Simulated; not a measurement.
# Sc2Fe2O6, a composed functional: a self-consistent calculation at fixed positions

Program: an electronic-structure code (development build), plane waves with its own PAW datasets. The cell is strained, with displaced atoms. It was generated, and needn't be a real material.

## Input

Lengths are in Å, energies in eV and positions fractional. Keys for the starting density, mixing and convergence are left out.

```yaml
crystal:
  lattice:
    - [2.61212, 4.489517, -0.128869]
    - [-2.656584, 4.515189, -0.138764]
    - [0.023667, -3.139689, 4.765229]
  atoms:
    - { symbol: Sc, position: [0.180654, 0.227594, 0.65057] }
    - { symbol: Sc, position: [0.729833, 0.742663, 0.14322] }
    - { symbol: Fe, position: [0.006493, 0.008024, 0.038902] }
    - { symbol: Fe, position: [0.506171, 0.457569, 0.463936] }
    - { symbol: O, position: [0.12891, 0.402878, 0.340913] }
    - { symbol: O, position: [0.739705, 0.135199, 0.302419] }
    - { symbol: O, position: [0.429411, 0.802014, 0.349335] }
    - { symbol: O, position: [0.283192, 0.910465, 0.830755] }
    - { symbol: O, position: [0.903835, 0.637121, 0.841537] }
    - { symbol: O, position: [0.555645, 0.32331, 0.798272] }
kpoints:
  mp_grid: { grid: [3, 3, 2], shift: [0, 0, 0] }
magnetization:
  spin_polarized: false
scf:
  occupations: { method: methfessel_paxton, width: 0.0152 }
hamiltonian:
  pseudopotentials: { kind: paw }
  xc: { exchange: pbesol, correlation: pbesol, exx: { coeff: 0.265 } }
basis:
  ecutwfc: 420
```

## Result

The hybrid ran on the mesh above. Its free energy and density were then corrected to a 4×4×4 mesh, by adding the change that a PBEsol run showed between the two meshes.

- Free energy: -16532.3964 eV per cell, -1653.2396 eV per atom (its zero depends on the PAW datasets)
- Valence electrons: 90
- k-points at the start of the run: 10
- Spin: not polarised

Electrons near each atom are the smooth valence density's integral over a sphere (radii in Å: Sc 1.40, Fe 1.40, O 0.95). The spheres may overlap, only waves up to 11 Å⁻¹ are summed, and the values aren't ionic charges.

| Atom | Electrons |
|---|---|
| Sc 1 | 10.12 |
| Sc 2 | 10.25 |
| Fe 3 | 15.82 |
| Fe 4 | 16.57 |
| O 5 | 5.71 |
| O 6 | 5.95 |
| O 7 | 5.62 |
| O 8 | 5.67 |
| O 9 | 5.76 |
| O 10 | 5.67 |

Long-wave Fourier components of the smooth valence density, as the integral over the cell of the density times exp(-iG·r), in electrons:

| h k l | d, Å | Re | Im |
|---|---|---|---|
| 0 0 1 | 4.670 | -0.19 | -5.47 |
| 1 1 -1 | 4.357 | -2.73 | 2.32 |
| 0 1 0 | 4.299 | 0.88 | -3.86 |
| 1 0 0 | 4.274 | -0.78 | -0.63 |
| 0 1 -1 | 3.884 | 15.7 | 15.1 |
| 1 0 -1 | 3.849 | 12.0 | 6.72 |
| 1 1 0 | 3.686 | 10.9 | -4.01 |
| 1 1 -2 | 2.846 | 23.0 | -7.38 |
| 0 1 1 | 2.736 | 25.1 | 9.71 |
| 1 0 1 | 2.735 | 28.8 | 8.49 |
| 1 -1 0 | 2.634 | 21.7 | -2.57 |
| 1 2 -1 | 2.616 | 18.6 | 2.00 |
| 2 1 -1 | 2.595 | 17.6 | -1.59 |
| 0 1 -2 | 2.424 | 0.68 | 10.2 |

This state isn't known to be the ground state. Spin polarisation was switched off, and a magnetic state may lie much lower.
